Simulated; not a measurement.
# N4C2Zn2, a composed functional: a self-consistent calculation at fixed positions

Program: an electronic-structure code (development build), plane waves with its own PAW datasets. The cell is a known structure type with other elements put in, at an estimated volume. It was generated, and needn't be a real material.

## Input

Lengths are in Å, energies in eV and positions fractional. Keys for the starting density, mixing and convergence are left out.

```yaml
crystal:
  lattice:
    - [3.049769, 0.0, 0.0]
    - [1.524884, -3.148701, 0.0]
    - [0.0, 0.0, -9.58168]
  atoms:
    - { symbol: "N", position: [0.3826, 0.2348, 0.6185] }
    - { symbol: "N", position: [0.6174, 0.7652, 0.1185] }
    - { symbol: "N", position: [0.6174, 0.7652, 0.3815] }
    - { symbol: "N", position: [0.3826, 0.2348, 0.8815] }
    - { symbol: C, position: [0.3889, 0.2222, 0.75] }
    - { symbol: C, position: [0.6111, 0.7778, 0.25] }
    - { symbol: Zn, position: [0.0, 0.0, 0.0] }
    - { symbol: Zn, position: [0.0, 0.0, 0.5] }
kpoints:
  mp_grid: { grid: [5, 4, 1], shift: [0, 0, 0] }
magnetization:
  spin_polarized: false
scf:
  occupations: { method: cold, width: 0.0635 }
hamiltonian:
  pseudopotentials: { kind: paw }
  xc: { preset: r2scan0, exx: 0.16 }
basis:
  ecutwfc: 500
```

## Result

The hybrid ran on the mesh above. Its free energy and density were then corrected to a 7×6×2 mesh, by adding the change that an r2SCAN run showed between the two meshes.

- Free energy: -8691.0568 eV per cell, -1086.3821 eV per atom (its zero depends on the PAW datasets)
- Valence electrons: 52
- k-points at the start of the run: 11
- Spin: not polarised

Electrons near each atom are the smooth valence density's integral over a sphere (radii in Å: N 1.02, C 1.06, Zn 1.40). The spheres may overlap, only waves up to 11 Å⁻¹ are summed, and the values aren't ionic charges.

| Atom | Electrons |
|---|---|
| N 1 | 5.34 |
| N 2 | 5.34 |
| N 3 | 5.34 |
| N 4 | 5.34 |
| C 5 | 4.99 |
| C 6 | 4.99 |
| Zn 7 | 11.52 |
| Zn 8 | 11.52 |

Long-wave Fourier components of the smooth valence density, as the integral over the cell of the density times exp(-iG·r), in electrons:

| h k l | d, Å | Re | Im |
|---|---|---|---|
| 0 0 2 | 4.791 | 15.7 | 0.00 |
| 0 1 0 | 3.149 | 19.4 | 0.00 |
| 0 1 1 | 2.991 | 13.4 | 0.00 |
| 0 1 -1 | 2.991 | -13.4 | 0.00 |
| 1 0 0 | 2.745 | 3.61 | 0.00 |
| 1 1 0 | 2.745 | 3.61 | 0.00 |
| 1 0 1 | 2.639 | 7.89 | 0.00 |
| 1 0 -1 | 2.639 | -7.89 | 0.00 |
| 1 1 1 | 2.639 | -7.89 | 0.00 |
| 1 1 -1 | 2.639 | 7.89 | 0.00 |
| 0 1 2 | 2.631 | 15.2 | 0.00 |
| 0 1 -2 | 2.631 | 15.2 | 0.00 |
| 0 0 4 | 2.395 | 6.73 | 0.00 |
| 1 0 2 | 2.382 | 16.4 | 0.00 |

This state isn't known to be the ground state.
